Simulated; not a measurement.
# Cu8O4, PBE: a self-consistent calculation at fixed positions

Program: an electronic-structure code (development build), plane waves with its own PAW datasets. The cell is strained, with displaced atoms. It was generated, and needn't be a real material.

## Input

Lengths are in Å, energies in eV and positions fractional. Keys for the starting density, mixing and convergence are left out.

```yaml
crystal:
  lattice:
    - [8.884397, 0.047141, -0.035394]
    - [0.02357, 4.321427, -0.013903]
    - [-0.017697, -0.013903, 4.270004]
  atoms:
    - { symbol: Cu, position: [0.129214, 0.249172, 0.243272] }
    - { symbol: Cu, position: [0.627358, 0.250586, 0.235466] }
    - { symbol: Cu, position: [0.120751, 0.745137, 0.743836] }
    - { symbol: Cu, position: [0.617476, 0.753452, 0.755543] }
    - { symbol: Cu, position: [0.385349, 0.744276, 0.241265] }
    - { symbol: Cu, position: [0.872092, 0.752078, 0.251887] }
    - { symbol: Cu, position: [0.383164, 0.251639, 0.755772] }
    - { symbol: Cu, position: [0.878048, 0.239813, 0.74786] }
    - { symbol: O, position: [0.000769, 0.012642, 0.016033] }
    - { symbol: O, position: [0.504907, 0.012736, 0.00927] }
    - { symbol: O, position: [0.243537, 0.494749, 0.494896] }
    - { symbol: O, position: [0.756531, 0.502752, 0.493588] }
kpoints:
  mp_grid: { grid: [2, 4, 4], shift: [0.0, 0.0, 0.5] }
magnetization:
  spin_polarized: false
scf:
  occupations: { method: fermi_dirac }
  lower_state_search: "off"
hamiltonian:
  pseudopotentials: { kind: paw }
  xc: pbe
basis:
  ecutwfc: 420
```

## Result

- Free energy: -55265.5618 eV per cell, -4605.4635 eV per atom (its zero depends on the PAW datasets)
- Energy extrapolated to zero smearing: -55265.5547 eV per cell
- Valence electrons: 176
- k-points at the start of the run: 16
- Spin: not polarised

Electrons near each atom are the smooth valence density's integral over a sphere (radii in Å: Cu 1.40, O 0.95). The spheres may overlap, only waves up to 11 Å⁻¹ are summed, and the values aren't ionic charges.

| Atom | Electrons |
|---|---|
| Cu 1 | 19.16 |
| Cu 2 | 19.02 |
| Cu 3 | 18.78 |
| Cu 4 | 18.77 |
| Cu 5 | 18.69 |
| Cu 6 | 18.93 |
| Cu 7 | 18.81 |
| Cu 8 | 18.89 |
| O 9 | 5.74 |
| O 10 | 5.79 |
| O 11 | 5.70 |
| O 12 | 5.69 |

Long-wave Fourier components of the smooth valence density, as its integral over the cell times exp(-iG·r), in electrons:

| h k l | d, Å | Re | Im |
|---|---|---|---|
| 1 0 0 | 8.884 | -1.37 | 1.26 |
| 2 0 0 | 4.442 | 4.98 | -0.49 |
| 0 1 0 | 4.321 | 0.33 | -0.89 |
| 0 0 1 | 4.270 | 3.16 | -1.12 |
| 1 1 0 | 3.902 | -0.21 | 1.32 |
| 1 -1 0 | 3.870 | 1.28 | 2.58 |
| 1 0 -1 | 3.861 | -3.92 | 0.03 |
| 1 0 1 | 3.836 | -2.48 | 0.44 |
| 2 1 0 | 3.114 | 17.7 | 2.30 |
| 2 0 -1 | 3.091 | 17.9 | -4.96 |
| 2 -1 0 | 3.081 | 17.8 | -1.79 |
| 2 0 1 | 3.066 | 17.7 | 2.42 |
| 0 1 -1 | 3.047 | 17.6 | -2.94 |
| 0 1 1 | 3.027 | 17.5 | -1.79 |

This state isn't known to be the ground state.
